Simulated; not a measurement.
# V4La2, a composed functional: a self-consistent calculation at fixed positions

Program: an electronic-structure code (development build), plane waves with its own PAW datasets. The cell is a known structure type with other elements put in, at an estimated volume. It was generated, and needn't be a real material.

## Input

Lengths are in Å, energies in eV and positions fractional. Keys for the starting density, mixing and convergence are left out.

```yaml
crystal:
  lattice:
    - [0.0, 3.983685, 3.983685]
    - [3.983685, 0.0, 3.983685]
    - [3.983685, 3.983685, 0.0]
  atoms:
    - { symbol: V, position: [0.625, 0.625, 0.625] }
    - { symbol: V, position: [0.125, 0.625, 0.625] }
    - { symbol: V, position: [0.625, 0.625, 0.125] }
    - { symbol: V, position: [0.625, 0.125, 0.625] }
    - { symbol: La, position: [0.0, 0.0, 0.0] }
    - { symbol: La, position: [0.25, 0.25, 0.25] }
kpoints:
  mp_grid: { grid: [4, 4, 4], shift: [0.0, 0.0, 0.0] }
magnetization:
  spin_polarized: false
scf:
  occupations: { method: fermi_dirac }
  lower_state_search: "off"
hamiltonian:
  pseudopotentials: { kind: paw }
  xc:
    exchange: { pbe: { weight: 1.0, kappa: 0.917, mu: 0.2446 } }
    correlation: pbesol
basis:
  ecutwfc: 420
```

## Result

- Free energy: -24275.6913 eV per cell, -4045.9486 eV per atom (its zero depends on the PAW datasets)
- Energy extrapolated to zero smearing: -24275.5045 eV per cell
- Valence electrons: 74
- k-points at the start of the run: 8
- Spin: not polarised

Electrons near each atom are the smooth valence density's integral over a sphere (radii in Å: V 1.40, La 1.40). The spheres may overlap, only waves up to 11 Å⁻¹ are summed, and the values aren't ionic charges.

| Atom | Electrons |
|---|---|
| V 1 | 12.06 |
| V 2 | 12.06 |
| V 3 | 12.06 |
| V 4 | 12.06 |
| La 5 | 8.40 |
| La 6 | 8.40 |

Long-wave Fourier components of the smooth valence density, as its integral over the cell times exp(-iG·r), in electrons:

| h k l | d, Å | Re | Im |
|---|---|---|---|
| 0 0 1 | 4.600 | -8.05 | 8.05 |
| 0 1 0 | 4.600 | -8.05 | 8.05 |
| 1 0 0 | 4.600 | -8.05 | 8.05 |
| 1 1 1 | 4.600 | -8.05 | -8.05 |
| 0 1 -1 | 2.817 | 7.23 | 0.00 |
| 1 0 -1 | 2.817 | 7.23 | 0.00 |
| 1 1 2 | 2.817 | 7.23 | 0.00 |
| 1 2 1 | 2.817 | 7.23 | 0.00 |
| 1 -1 0 | 2.817 | 7.23 | 0.00 |
| 2 1 1 | 2.817 | 7.23 | 0.00 |
| 0 1 2 | 2.402 | 12.2 | 12.2 |
| 0 2 1 | 2.402 | 12.2 | 12.2 |
| 1 0 2 | 2.402 | 12.2 | 12.2 |
| 1 1 -1 | 2.402 | 12.2 | -12.2 |

This state isn't known to be the ground state.
